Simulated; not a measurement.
# Nb2Se2C, a composed functional: a self-consistent calculation at fixed positions

Program: an electronic-structure code (development build), plane waves with its own PAW datasets. The cell is a known structure type with other elements put in, then strained and with its atoms displaced. It was generated, and needn't be a real material.

## Input

Lengths are in Å, energies in eV and positions fractional. Keys for the starting density, mixing and convergence are left out.

```yaml
crystal:
  lattice:
    - [3.406486, -0.032749, 0.005886]
    - [-1.731604, 3.068721, -0.015478]
    - [0.015389, -0.037844, 9.168095]
  atoms:
    - { symbol: Nb, position: [0.302091, 0.66351, 0.143076], spin: 1.0 }
    - { symbol: Nb, position: [0.651669, 0.316271, 0.86976], spin: 1.0 }
    - { symbol: Se, position: [0.357121, 0.707216, 0.675485] }
    - { symbol: Se, position: [0.633723, 0.284421, 0.332194] }
    - { symbol: C, position: [0.000489, 0.991901, 0.003544] }
kpoints:
  mp_grid: { grid: [4, 4, 1], shift: [0, 0, 0] }
magnetization:
  spin_polarized: true
scf:
  occupations: { method: fermi_dirac, width: 0.0574 }
hamiltonian:
  pseudopotentials: { kind: paw }
  xc:
    exchange: pbe
    correlation: pbe
    exx: { coeff: 0.182, omega: 0.278 }
basis:
  ecutwfc: 420
```

## Result

The hybrid ran on the mesh above. Its free energy and density were then corrected to a 6×6×2 mesh, by adding the change that a PBE run showed between the two meshes.

- Free energy: -20302.1522 eV per cell, -4060.4304 eV per atom (its zero depends on the PAW datasets)
- Valence electrons: 62
- k-points at the start of the run: 10
- Spin: collinear, with every site's spin moment under 0.01 μB

Electrons near each atom are the smooth valence density's integral over a sphere (radii in Å: Nb 1.40, Se 1.40, C 1.06). The spheres may overlap, only waves up to 11 Å⁻¹ are summed, and the values aren't ionic charges.

| Atom | Electrons |
|---|---|
| Nb 1 | 11.25 |
| Nb 2 | 11.24 |
| Se 3 | 15.02 |
| Se 4 | 15.06 |
| C 5 | 3.72 |

Long-wave Fourier components of the smooth valence density, as its integral over the cell times exp(-iG·r), in electrons:

| h k l | d, Å | Re | Im |
|---|---|---|---|
| 0 0 1 | 9.168 | 4.94 | -0.36 |
| 0 0 2 | 4.584 | -14.3 | 0.79 |
| 0 0 3 | 3.056 | 12.9 | -0.36 |
| 0 1 0 | 3.052 | -9.15 | -0.42 |
| 1 -1 0 | 2.998 | -18.2 | -0.80 |
| 1 0 0 | 2.951 | -17.5 | -1.27 |
| 0 1 -1 | 2.903 | 10.4 | -0.10 |
| 0 1 1 | 2.889 | -8.72 | 0.15 |
| 1 -1 1 | 2.856 | -4.01 | 0.16 |
| 1 -1 -1 | 2.844 | 10.6 | -1.06 |
| 1 0 -1 | 2.810 | -0.90 | 0.51 |
| 1 0 1 | 2.808 | 10.6 | -1.24 |
| 0 1 -2 | 2.550 | -19.9 | -2.07 |
| 0 1 2 | 2.531 | 30.1 | -0.56 |

This state isn't known to be the ground state.
